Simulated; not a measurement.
# SeO2H4, PBE: a self-consistent calculation at fixed positions

Program: an electronic-structure code (development build), plane waves with its own PAW datasets. The system is an isolated atom, molecule or cluster in a periodic box.

## Input

Lengths are in Å, energies in eV and positions fractional. Keys for the starting density, mixing and convergence are left out.

```yaml
crystal:
  lattice:
    - [16.920733, 0.0, 0.0]
    - [0.0, 16.920733, 0.0]
    - [0.0, 0.0, 16.920733]
  atoms:
    - { symbol: Se, position: [0.5, 0.5, 0.5] }
    - { symbol: O, position: [0.5, 0.5, 0.614023572] }
    - { symbol: H, position: [0.5, 0.545860897, 0.648419245] }
    - { symbol: H, position: [0.5, 0.454139103, 0.648419245] }
    - { symbol: O, position: [0.5, 0.5, 0.385976428] }
    - { symbol: H, position: [0.5, 0.545860897, 0.351580755] }
    - { symbol: H, position: [0.5, 0.454139103, 0.351580755] }
kpoints:
  mp_grid: { grid: [1, 1, 1], shift: [0.0, 0.0, 0.0] }
magnetization:
  spin_polarized: false
scf:
  occupations: { method: gaussian, width: 0.0123 }
  lower_state_search: "off"
hamiltonian:
  pseudopotentials: { kind: paw }
  xc: pbe
basis:
  ecutwfc: 420
```

## Result

- Free energy: -6664.1592 eV per cell, -952.0227 eV per atom (its zero depends on the PAW datasets)
- Energy extrapolated to zero smearing: -6664.1592 eV per cell
- Valence electrons: 32
- k-points at the start of the run: 1
- Spin: not polarised

Electrons near each atom are the smooth valence density's integral over a sphere (radii in Å: Se 1.40, O 0.95, H 0.66). The spheres may overlap, only waves up to 11 Å⁻¹ are summed, and the values aren't ionic charges.

| Atom | Electrons |
|---|---|
| Se 1 | 15.30 |
| O 2 | 6.03 |
| H 3 | 1.03 |
| H 4 | 1.03 |
| O 5 | 6.03 |
| H 6 | 1.03 |
| H 7 | 1.03 |

Long-wave Fourier components of the smooth valence density, as its integral over the cell times exp(-iG·r), in electrons:

| h k l | d, Å | Re | Im |
|---|---|---|---|
| 0 0 1 | 16.921 | -27.4 | 0.00 |
| 0 1 0 | 16.921 | -31.4 | 0.00 |
| 1 0 0 | 16.921 | -31.5 | 0.00 |
| 0 1 1 | 11.965 | 26.9 | 0.00 |
| 0 1 -1 | 11.965 | 26.9 | 0.00 |
| 1 0 1 | 11.965 | 26.9 | 0.00 |
| 1 0 -1 | 11.965 | 26.9 | 0.00 |
| 1 1 0 | 11.965 | 30.9 | 0.00 |
| 1 -1 0 | 11.965 | 30.9 | 0.00 |
| 1 1 1 | 9.769 | -26.5 | 0.00 |
| 1 1 -1 | 9.769 | -26.5 | 0.00 |
| 1 -1 1 | 9.769 | -26.5 | 0.00 |
| 1 -1 -1 | 9.769 | -26.5 | 0.00 |
| 0 0 2 | 8.460 | 16.5 | 0.00 |

This state isn't known to be the ground state.
